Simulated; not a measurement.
# Sc2Cd6, PBEsol with spin-orbit coupling: a self-consistent calculation at fixed positions

Program: an electronic-structure code (development build), plane waves with its own PAW datasets. The cell is strained, with displaced atoms. It was generated, and needn't be a real material.

## Input

Lengths are in Å, energies in eV and positions fractional. Keys for the starting density, mixing and convergence are left out.

```yaml
crystal:
  lattice:
    - [3.199283, 5.456564, -0.132827]
    - [-3.310619, 5.520843, -0.148775]
    - [0.012227, -0.124647, 4.914401]
  atoms:
    - { symbol: Sc, position: [0.345877, 0.312284, 0.251751] }
    - { symbol: Sc, position: [0.670878, 0.654835, 0.750614] }
    - { symbol: Cd, position: [0.842619, 0.82235, 0.232932] }
    - { symbol: Cd, position: [0.163977, 0.662399, 0.748934] }
    - { symbol: Cd, position: [0.317076, 0.835653, 0.245524] }
    - { symbol: Cd, position: [0.174561, 0.143578, 0.753129] }
    - { symbol: Cd, position: [0.838605, 0.331773, 0.262239] }
    - { symbol: Cd, position: [0.657286, 0.174105, 0.754574] }
kpoints:
  mp_grid: { grid: [3, 3, 4], shift: [0.0, 0.5, 0.5] }
magnetization:
  noncollinear: true
  spin_orbit: true
scf:
  occupations: { method: cold, width: 0.0756 }
hamiltonian:
  pseudopotentials: { kind: paw_fr }
  xc: pbesol
basis:
  ecutwfc: 420
```

## Result

- Free energy: -53344.7913 eV per cell, -6668.0989 eV per atom (its zero depends on the PAW datasets)
- Energy extrapolated to zero smearing: -53344.7913 eV per cell
- Valence electrons: 142
- k-points at the start of the run: 18
- Spin: spinor wavefunctions, with every site's spin moment under 0.01 μB

Electrons near each atom are the smooth valence density's integral over a sphere (radii in Å: Sc 1.40, Cd 1.40). The spheres may overlap, only waves up to 11 Å⁻¹ are summed, and the values aren't ionic charges.

| Atom | Electrons |
|---|---|
| Sc 1 | 9.41 |
| Sc 2 | 9.40 |
| Cd 3 | 18.78 |
| Cd 4 | 18.79 |
| Cd 5 | 18.78 |
| Cd 6 | 18.78 |
| Cd 7 | 18.79 |
| Cd 8 | 18.78 |

Long-wave Fourier components of the smooth valence density, as its integral over the cell times exp(-iG·r), in electrons:

| h k l | d, Å | Re | Im |
|---|---|---|---|
| 0 1 0 | 5.646 | 9.31 | 0.26 |
| 1 0 0 | 5.549 | 9.71 | -1.96 |
| 1 1 0 | 5.483 | 9.88 | -0.22 |
| 0 0 1 | 4.910 | 1.64 | 0.14 |
| 0 1 -1 | 3.761 | -11.1 | 2.14 |
| 1 1 -1 | 3.754 | 12.0 | 1.51 |
| 1 0 -1 | 3.718 | -13.1 | 3.30 |
| 0 1 1 | 3.651 | 15.0 | 2.36 |
| 1 0 1 | 3.637 | 12.9 | -2.76 |
| 1 1 1 | 3.568 | -13.9 | 2.45 |
| 1 -1 0 | 3.254 | -15.4 | -9.02 |
| 1 2 0 | 3.214 | -14.7 | -2.70 |
| 2 1 0 | 3.160 | -14.6 | -3.56 |
| 0 2 0 | 2.823 | -43.2 | -3.31 |

This state isn't known to be the ground state.
